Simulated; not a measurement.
# CsF, a composed functional: a self-consistent calculation at fixed positions

Program: an electronic-structure code (development build), plane waves with its own PAW datasets. The cell is a known structure type with other elements put in, at an estimated volume. It was generated, and needn't be a real material.

## Input

Lengths are in Å, energies in eV and positions fractional. Keys for the starting density, mixing and convergence are left out.

```yaml
crystal:
  lattice:
    - [0.0, 2.8124, 2.8124]
    - [2.8124, 0.0, 2.8124]
    - [2.8124, 2.8124, 0.0]
  atoms:
    - { symbol: Cs, position: [0.0, 0.0, 0.0] }
    - { symbol: F, position: [0.5, 0.5, 0.5] }
kpoints:
  mp_grid: { grid: [3, 3, 3], shift: [0, 0, 0] }
magnetization:
  spin_polarized: false
scf:
  occupations: { method: fermi_dirac }
hamiltonian:
  pseudopotentials: { kind: paw }
  xc:
    exchange: pbe
    correlation: pbe
    exx: { coeff: 0.319, omega: 0.202 }
basis:
  ecutwfc: 420
```

## Result

The hybrid ran on the mesh above. Its free energy and density were then corrected to a 6×6×6 mesh, by adding the change that a PBE run showed between the two meshes.

- Free energy: -6487.4404 eV per cell, -3243.7202 eV per atom (its zero depends on the PAW datasets)
- Valence electrons: 16
- k-points at the start of the run: 4
- Spin: not polarised

Electrons near each atom are the smooth valence density's integral over a sphere (radii in Å: Cs 1.40, F 0.96). The spheres may overlap, only waves up to 11 Å⁻¹ are summed, and the values aren't ionic charges.

| Atom | Electrons |
|---|---|
| Cs 1 | 6.76 |
| F 2 | 6.76 |

Long-wave Fourier components of the smooth valence density, as its integral over the cell times exp(-iG·r), in electrons:

| h k l | d, Å | Re | Im |
|---|---|---|---|
| 0 0 1 | 3.248 | -2.35 | 0.00 |
| 0 1 0 | 3.248 | -2.35 | 0.00 |
| 1 0 0 | 3.248 | -2.35 | 0.00 |
| 1 1 1 | 3.248 | -2.35 | 0.00 |
| 0 1 1 | 2.812 | 8.06 | 0.00 |
| 1 0 1 | 2.812 | 8.06 | 0.00 |
| 1 1 0 | 2.812 | 8.06 | 0.00 |
| 0 1 -1 | 1.989 | 4.55 | 0.00 |
| 1 0 -1 | 1.989 | 4.55 | 0.00 |
| 1 1 2 | 1.989 | 4.55 | 0.00 |
| 1 -1 0 | 1.989 | 4.55 | 0.00 |
| 1 2 1 | 1.989 | 4.55 | 0.00 |
| 2 1 1 | 1.989 | 4.55 | 0.00 |
| 1 1 -1 | 1.696 | -3.27 | 0.00 |

This state isn't known to be the ground state.
